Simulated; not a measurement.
# PbS3, a composed functional: a self-consistent calculation at fixed positions

Program: an electronic-structure code (development build), plane waves with its own PAW datasets. The cell is a known structure type with other elements put in, at an estimated volume. It was generated, and needn't be a real material.

## Input

Lengths are in Å, energies in eV and positions fractional. Keys for the starting density, mixing and convergence are left out.

```yaml
crystal:
  lattice:
    - [4.548481, 0.0, 0.0]
    - [0.0, 4.548481, 0.0]
    - [0.0, 0.0, 4.548481]
  atoms:
    - { symbol: Pb, position: [0.0, 0.0, 0.0] }
    - { symbol: S, position: [0.0, 0.5, 0.5] }
    - { symbol: S, position: [0.5, 0.0, 0.5] }
    - { symbol: S, position: [0.5, 0.5, 0.0] }
kpoints:
  mp_grid: { grid: [4, 4, 4], shift: [0.5, 0.5, 0.5] }
magnetization:
  spin_polarized: false
scf:
  occupations: { method: fermi_dirac, width: 0.0282 }
  lower_state_search: "off"
hamiltonian:
  pseudopotentials: { kind: paw }
  xc: { exchange: r2scan, correlation: pbe }
basis:
  ecutwfc: 500
```

## Result

- Free energy: -14633.7084 eV per cell, -3658.4271 eV per atom (its zero depends on the PAW datasets)
- Energy extrapolated to zero smearing: -14633.6987 eV per cell
- Valence electrons: 32
- k-points at the start of the run: 4
- Spin: not polarised

Electrons near each atom are the smooth valence density's integral over a sphere (radii in Å: Pb 1.40, S 1.32). The spheres may overlap, only waves up to 11 Å⁻¹ are summed, and the values aren't ionic charges.

| Atom | Electrons |
|---|---|
| Pb 1 | 11.71 |
| S 2 | 4.93 |
| S 3 | 4.93 |
| S 4 | 4.93 |

Long-wave Fourier components of the smooth valence density, as its integral over the cell times exp(-iG·r), in electrons:

| h k l | d, Å | Re | Im |
|---|---|---|---|
| 0 0 1 | 4.548 | 6.00 | 0.00 |
| 0 1 0 | 4.548 | 6.00 | 0.00 |
| 1 0 0 | 4.548 | 6.00 | 0.00 |
| 0 1 1 | 3.216 | 5.02 | 0.00 |
| 0 1 -1 | 3.216 | 5.02 | 0.00 |
| 1 0 1 | 3.216 | 5.02 | 0.00 |
| 1 0 -1 | 3.216 | 5.02 | 0.00 |
| 1 1 0 | 3.216 | 5.02 | 0.00 |
| 1 -1 0 | 3.216 | 5.02 | 0.00 |
| 1 1 1 | 2.626 | 12.2 | 0.00 |
| 1 1 -1 | 2.626 | 12.2 | 0.00 |
| 1 -1 1 | 2.626 | 12.2 | 0.00 |
| 1 -1 -1 | 2.626 | 12.2 | 0.00 |
| 0 0 2 | 2.274 | 9.12 | 0.00 |

This state isn't known to be the ground state.
